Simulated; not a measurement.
# YBr6LiCs2, HSE06: a self-consistent calculation at fixed positions

Program: an electronic-structure code (development build), plane waves with its own PAW datasets. The cell is a known structure type with other elements put in, then strained and with its atoms displaced. It was generated, and needn't be a real material.

## Input

Lengths are in Å, energies in eV and positions fractional. Keys for the starting density, mixing and convergence are left out.

```yaml
crystal:
  lattice:
    - [0.138332, 5.251547, 5.290608]
    - [5.3881, 0.017132, 5.411808]
    - [5.317761, 5.302408, 0.087471]
  atoms:
    - { symbol: "Y", position: [0.993012, 0.020204, 0.003518] }
    - { symbol: Br, position: [0.755543, 0.244565, 0.252211] }
    - { symbol: Br, position: [0.291953, 0.747259, 0.232269] }
    - { symbol: Br, position: [0.272656, 0.752465, 0.750252] }
    - { symbol: Br, position: [0.769803, 0.230223, 0.750503] }
    - { symbol: Br, position: [0.238132, 0.232504, 0.771186] }
    - { symbol: Br, position: [0.752974, 0.751844, 0.239689] }
    - { symbol: Li, position: [0.506617, 0.506582, 0.495771] }
    - { symbol: Cs, position: [0.246317, 0.263665, 0.280095] }
    - { symbol: Cs, position: [0.746936, 0.777099, 0.74076] }
kpoints:
  mp_grid: { grid: [2, 2, 2], shift: [0, 0, 0] }
magnetization:
  spin_polarized: false
scf:
  occupations: { method: gaussian, width: 0.0203 }
hamiltonian:
  pseudopotentials: { kind: paw }
  xc: hse06
basis:
  ecutwfc: 420
```

## Result

The hybrid ran on the mesh above. Its free energy and density were then corrected to a 3×3×3 mesh, by adding the change that a PBE run showed between the two meshes.

- Free energy: -32135.4616 eV per cell, -3213.5462 eV per atom (its zero depends on the PAW datasets)
- Valence electrons: 74
- k-points at the start of the run: 8
- Spin: not polarised

Electrons near each atom are the smooth valence density's integral over a sphere (radii in Å: Y 1.40, Br 1.40, Li 1.40, Cs 1.40). The spheres may overlap, only waves up to 11 Å⁻¹ are summed, and the values aren't ionic charges.

| Atom | Electrons |
|---|---|
| Y 1 | 9.15 |
| Br 2 | 6.25 |
| Br 3 | 6.19 |
| Br 4 | 6.18 |
| Br 5 | 6.24 |
| Br 6 | 6.28 |
| Br 7 | 6.19 |
| Li 8 | 2.63 |
| Cs 9 | 6.70 |
| Cs 10 | 6.70 |

Long-wave Fourier components of the smooth valence density, as the integral over the cell of the density times exp(-iG·r), in electrons:

| h k l | d, Å | Re | Im |
|---|---|---|---|
| 1 1 1 | 6.197 | 7.51 | -0.91 |
| 0 1 0 | 6.170 | 8.40 | -0.85 |
| 0 0 1 | 6.062 | 6.36 | -0.17 |
| 1 0 0 | 5.985 | 5.38 | 0.64 |
| 1 1 0 | 5.304 | 9.03 | -2.59 |
| 0 1 1 | 5.280 | 9.17 | 2.55 |
| 1 0 1 | 5.268 | 9.21 | 1.10 |
| 1 2 1 | 3.818 | 8.60 | -4.50 |
| 1 1 2 | 3.754 | 8.54 | -1.91 |
| 0 1 -1 | 3.751 | 9.00 | -2.08 |
| 2 1 1 | 3.725 | 8.97 | -1.76 |
| 1 -1 0 | 3.705 | 9.03 | 5.12 |
| 1 0 -1 | 3.671 | 8.56 | -0.77 |
| 1 2 0 | 3.232 | 3.80 | -1.10 |

This state isn't known to be the ground state.
